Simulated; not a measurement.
# Co5Dy, PBE: a self-consistent calculation at fixed positions

Program: an electronic-structure code (development build), plane waves with its own PAW datasets. The cell is strained, with displaced atoms. It was generated, and needn't be a real material.

## Input

Lengths are in Å, energies in eV and positions fractional. Keys for the starting density, mixing and convergence are left out.

```yaml
crystal:
  lattice:
    - [2.51311, 4.230049, -0.076594]
    - [-2.540833, 4.246055, 0.063326]
    - [-0.113277, -0.006202, 3.88865]
  atoms:
    - { symbol: Co, position: [0.328847, 0.368812, 0.985792] }
    - { symbol: Co, position: [0.692514, 0.628502, 0.981938] }
    - { symbol: Co, position: [0.440129, 0.559516, 0.431209] }
    - { symbol: Co, position: [0.472619, 0.967531, 0.48587] }
    - { symbol: Co, position: [0.013667, 0.475213, 0.504266] }
    - { symbol: Dy, position: [0.967101, 0.060263, 0.924951] }
kpoints:
  mp_grid: { grid: [4, 4, 5], shift: [0.5, 0.5, 0.5] }
magnetization:
  spin_polarized: false
scf:
  occupations: { method: fermi_dirac }
  lower_state_search: "off"
hamiltonian:
  pseudopotentials: { kind: paw }
  xc: pbe
basis:
  ecutwfc: 420
```

## Result

- Free energy: -36231.3215 eV per cell, -6038.5536 eV per atom (its zero depends on the PAW datasets)
- Energy extrapolated to zero smearing: -36230.7756 eV per cell
- Valence electrons: 105
- k-points at the start of the run: 40
- Spin: not polarised

Electrons near each atom are the smooth valence density's integral over a sphere (radii in Å: Co 1.39, Dy 1.40). The spheres may overlap, only waves up to 11 Å⁻¹ are summed, and the values aren't ionic charges.

| Atom | Electrons |
|---|---|
| Co 1 | 16.98 |
| Co 2 | 17.02 |
| Co 3 | 17.22 |
| Co 4 | 16.94 |
| Co 5 | 17.00 |
| Dy 6 | 18.05 |

Long-wave Fourier components of the smooth valence density, as its integral over the cell times exp(-iG·r), in electrons:

| h k l | d, Å | Re | Im |
|---|---|---|---|
| 0 1 0 | 4.349 | -19.2 | 0.05 |
| 1 0 0 | 4.324 | -10.2 | -5.08 |
| 1 1 0 | 4.238 | -9.13 | -8.34 |
| 0 0 1 | 3.884 | 0.40 | 2.84 |
| 0 1 1 | 2.967 | 8.14 | -2.04 |
| 1 0 -1 | 2.965 | 14.6 | -0.51 |
| 1 1 -1 | 2.868 | 13.2 | 3.99 |
| 1 1 1 | 2.858 | 14.8 | 4.07 |
| 0 1 -1 | 2.831 | -0.16 | -15.6 |
| 1 0 1 | 2.820 | 7.09 | 20.6 |
| 1 -1 0 | 2.524 | 16.5 | 15.3 |
| 1 2 0 | 2.472 | 21.1 | -6.27 |
| 2 1 0 | 2.458 | 20.8 | -0.53 |
| 0 2 0 | 2.175 | 32.2 | -6.21 |

This state isn't known to be the ground state.
